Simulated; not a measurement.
# Cl6Ti, r2SCAN +U with spin-orbit coupling: a self-consistent calculation at fixed positions

Program: an electronic-structure code (development build), plane waves with its own PAW datasets. The cell is a crystal's, with a point defect. It was generated, and needn't be a real material.

## Input

Lengths are in Å, energies in eV and positions fractional. Keys for the starting density, mixing and convergence are left out.

```yaml
crystal:
  lattice:
    - [5.946739, 0.028289, 0.00545]
    - [-2.948871, 5.374787, 0.004328]
    - [0.005059, 0.007559, 5.657501]
  atoms:
    - { symbol: Cl, position: [0.297852, 0.982864, 0.238812] }
    - { symbol: Cl, position: [0.311281, 0.307672, 0.751512] }
    - { symbol: Cl, position: [0.001706, 0.32023, 0.253274] }
    - { symbol: Cl, position: [0.672569, 0.000146, 0.742933] }
    - { symbol: Cl, position: [0.698116, 0.70135, 0.249033] }
    - { symbol: Cl, position: [0.008397, 0.685375, 0.736872] }
    - { symbol: Ti, position: [0.98929, 0.994448, 0.510187], spin: 1, spin_axis: [0.00089, 0.00134, 1.0] }
kpoints:
  mp_grid: { grid: [4, 4, 3], shift: [0.0, 0.0, 0.5] }
magnetization:
  noncollinear: true
  spin_orbit: true
scf:
  occupations: { method: fermi_dirac }
hamiltonian:
  pseudopotentials: { kind: paw_fr }
  xc: r2scan
  hubbard:
    projectors: all-electron-ortho-atomic
    sites: [{ species: Ti, l: d, u_eff: 3.29 }]
basis:
  ecutwfc: 500
```

## Result

- Free energy: -9007.1387 eV per cell, -1286.7341 eV per atom (its zero depends on the PAW datasets)
- Energy extrapolated to zero smearing: -9007.0118 eV per cell
- Valence electrons: 54
- k-points at the start of the run: 48
- Spin: spinor wavefunctions
- Total spin moment of the cell: about (0.0, 0.0, -1.9) μB

Electrons near each atom are the smooth valence density's integral over a sphere (radii in Å: Cl 1.28, Ti 1.40). The spheres may overlap, only waves up to 11 Å⁻¹ are summed, and the values aren't ionic charges. The spin moments are the program's own, under a smooth weight round each atom that overlaps its neighbours', so an atom can show some of a neighbour's spin and they needn't add up to the total.

| Atom | Electrons | Spin moment (x, y, z), μB |
|---|---|---|
| Cl 1 | 6.06 | 0.00, 0.00, -0.34 |
| Cl 2 | 6.09 | 0.00, 0.00, -0.26 |
| Cl 3 | 6.06 | 0.00, 0.00, -0.31 |
| Cl 4 | 6.14 | 0.00, 0.00, -0.19 |
| Cl 5 | 6.11 | 0.00, 0.00, -0.26 |
| Cl 6 | 6.12 | 0.00, 0.00, -0.22 |
| Ti 7 | 10.85 | 0.00, 0.00, 0.10 |

Eigenvalues of the Hubbard occupation matrices (spin and orbital together):

- Ti 7 3d: 0.13 0.13 0.13 0.15 0.16 0.16 0.33 0.34 0.36 0.37

Long-wave Fourier components of the smooth valence density, as its integral over the cell times exp(-iG·r), in electrons:

| h k l | d, Å | Re | Im |
|---|---|---|---|
| 0 0 1 | 5.657 | -10.2 | 0.65 |
| 0 1 0 | 5.389 | 12.6 | 1.12 |
| 1 0 0 | 5.227 | 12.6 | 0.04 |
| 1 -1 0 | 5.186 | 11.1 | 0.19 |
| 0 1 1 | 3.907 | -7.24 | -0.06 |
| 0 1 -1 | 3.897 | -8.80 | -1.05 |
| 1 0 1 | 3.845 | -8.39 | -1.56 |
| 1 0 -1 | 3.834 | -9.03 | -0.52 |
| 1 -1 1 | 3.824 | -7.78 | -0.38 |
| 1 -1 -1 | 3.822 | -8.17 | -0.57 |
| 1 1 0 | 3.088 | -3.48 | 0.91 |
| 1 -2 0 | 3.062 | -2.99 | -0.02 |
| 2 -1 0 | 2.973 | -3.06 | 0.30 |
| 0 0 2 | 2.829 | -12.2 | -1.96 |

This state isn't known to be the ground state.
